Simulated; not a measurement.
# La2Te2Si2, r2SCAN: a self-consistent calculation at fixed positions

Program: an electronic-structure code (development build), plane waves with its own PAW datasets. The cell is a known structure type with other elements put in, then strained and with its atoms displaced. It was generated, and needn't be a real material.

## Input

Lengths are in Å, energies in eV and positions fractional. Keys for the starting density, mixing and convergence are left out.

```yaml
crystal:
  lattice:
    - [4.683033, 0.051442, 0.021937]
    - [-2.296966, 3.998794, -0.009898]
    - [0.04012, 0.002261, 8.497496]
  atoms:
    - { symbol: La, position: [0.029344, 0.016461, 0.006061] }
    - { symbol: La, position: [0.011783, 0.019607, 0.504895] }
    - { symbol: Te, position: [0.33642, 0.68704, 0.220454] }
    - { symbol: Te, position: [0.676269, 0.369644, 0.753331] }
    - { symbol: Si, position: [0.34236, 0.622985, 0.756733] }
    - { symbol: Si, position: [0.638058, 0.31084, 0.275556] }
kpoints:
  mp_grid: { grid: [5, 5, 2], shift: [0.5, 0.0, 0.0] }
magnetization:
  spin_polarized: false
scf:
  occupations: { method: fermi_dirac }
  lower_state_search: "off"
hamiltonian:
  pseudopotentials: { kind: paw }
  xc: r2scan
basis:
  ecutwfc: 500
```

## Result

- Free energy: -27800.0864 eV per cell, -4633.3477 eV per atom (its zero depends on the PAW datasets)
- Energy extrapolated to zero smearing: -27800.0395 eV per cell
- Valence electrons: 62
- k-points at the start of the run: 26
- Spin: not polarised

Electrons near each atom are the smooth valence density's integral over a sphere (radii in Å: La 1.40, Te 1.40, Si 1.40). The spheres may overlap, only waves up to 11 Å⁻¹ are summed, and the values aren't ionic charges.

| Atom | Electrons |
|---|---|
| La 1 | 8.20 |
| La 2 | 8.15 |
| Te 3 | 14.26 |
| Te 4 | 14.32 |
| Si 5 | 3.40 |
| Si 6 | 3.25 |

Long-wave Fourier components of the smooth valence density, as its integral over the cell times exp(-iG·r), in electrons:

| h k l | d, Å | Re | Im |
|---|---|---|---|
| 0 0 1 | 8.497 | 2.63 | 0.23 |
| 0 0 2 | 4.249 | -14.7 | -3.87 |
| 1 0 0 | 4.086 | -1.85 | -1.32 |
| 0 1 0 | 4.024 | -2.85 | 0.38 |
| 1 -1 0 | 4.009 | -0.41 | -1.48 |
| 1 0 1 | 3.695 | -17.4 | -1.60 |
| 1 0 -1 | 3.671 | 15.2 | -3.17 |
| 0 1 1 | 3.637 | 14.2 | -1.89 |
| 1 -1 1 | 3.636 | 14.4 | 3.97 |
| 0 1 -1 | 3.636 | -15.9 | 6.10 |
| 1 -1 -1 | 3.615 | -16.7 | -1.92 |
| 1 0 2 | 2.958 | 13.9 | -0.98 |
| 1 0 -2 | 2.933 | 20.5 | -2.50 |
| 1 -1 2 | 2.927 | 19.5 | 2.57 |

This state isn't known to be the ground state.
